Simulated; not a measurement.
# Sr2H2I2, a composed functional: a self-consistent calculation at fixed positions

Program: an electronic-structure code (development build), plane waves with its own PAW datasets. The cell is a known structure type with other elements put in, then strained and with its atoms displaced. It was generated, and needn't be a real material.

## Input

Lengths are in Å, energies in eV and positions fractional. Keys for the starting density, mixing and convergence are left out.

```yaml
crystal:
  lattice:
    - [4.195517, -0.002435, -0.035252]
    - [-0.002435, 4.261906, -0.043455]
    - [-0.077423, -0.095438, 9.181097]
  atoms:
    - { symbol: Sr, position: [0.014153, 0.486382, 0.171658] }
    - { symbol: Sr, position: [0.536643, 0.008039, 0.834685] }
    - { symbol: H, position: [0.99055, 0.034253, 0.007504] }
    - { symbol: H, position: [0.528285, 0.473416, 0.023153] }
    - { symbol: I, position: [0.970123, 0.477963, 0.680634] }
    - { symbol: I, position: [0.479591, 0.014861, 0.31665] }
kpoints:
  mp_grid: { grid: [4, 4, 2], shift: [0.5, 0.0, 0.0] }
magnetization:
  spin_polarized: false
scf:
  occupations: { method: fermi_dirac }
  lower_state_search: "off"
hamiltonian:
  pseudopotentials: { kind: paw }
  xc: { exchange: { slater: 0.27, pbe: 0.73 }, correlation: pbe }
basis:
  ecutwfc: 420
```

## Result

- Free energy: -21957.3019 eV per cell, -3659.5503 eV per atom (its zero depends on the PAW datasets)
- Energy extrapolated to zero smearing: -21957.3019 eV per cell
- Valence electrons: 56
- k-points at the start of the run: 16
- Spin: not polarised

Electrons near each atom are the smooth valence density's integral over a sphere (radii in Å: Sr 1.40, H 0.66, I 1.40). The spheres may overlap, only waves up to 11 Å⁻¹ are summed, and the values aren't ionic charges.

| Atom | Electrons |
|---|---|
| Sr 1 | 8.04 |
| Sr 2 | 8.01 |
| H 3 | 0.61 |
| H 4 | 0.61 |
| I 5 | 15.15 |
| I 6 | 15.16 |

Long-wave Fourier components of the smooth valence density, as its integral over the cell times exp(-iG·r), in electrons:

| h k l | d, Å | Re | Im |
|---|---|---|---|
| 0 0 1 | 9.179 | -2.43 | -0.52 |
| 0 0 2 | 4.589 | -22.6 | -0.40 |
| 0 1 0 | 4.261 | 0.07 | -4.25 |
| 1 0 0 | 4.195 | 0.04 | 1.87 |
| 0 1 -1 | 3.896 | 0.09 | 12.2 |
| 1 0 -1 | 3.840 | 4.89 | -11.5 |
| 0 1 1 | 3.835 | 0.63 | -11.3 |
| 1 0 1 | 3.791 | -5.31 | 12.1 |
| 0 1 -2 | 3.155 | 0.63 | -22.7 |
| 1 0 -2 | 3.123 | -1.24 | 23.1 |
| 0 1 2 | 3.091 | -0.50 | 25.5 |
| 1 0 2 | 3.071 | 1.18 | -23.7 |
| 0 0 3 | 3.060 | 11.7 | 0.62 |
| 1 -1 0 | 2.992 | -27.4 | -1.15 |

This state isn't known to be the ground state.
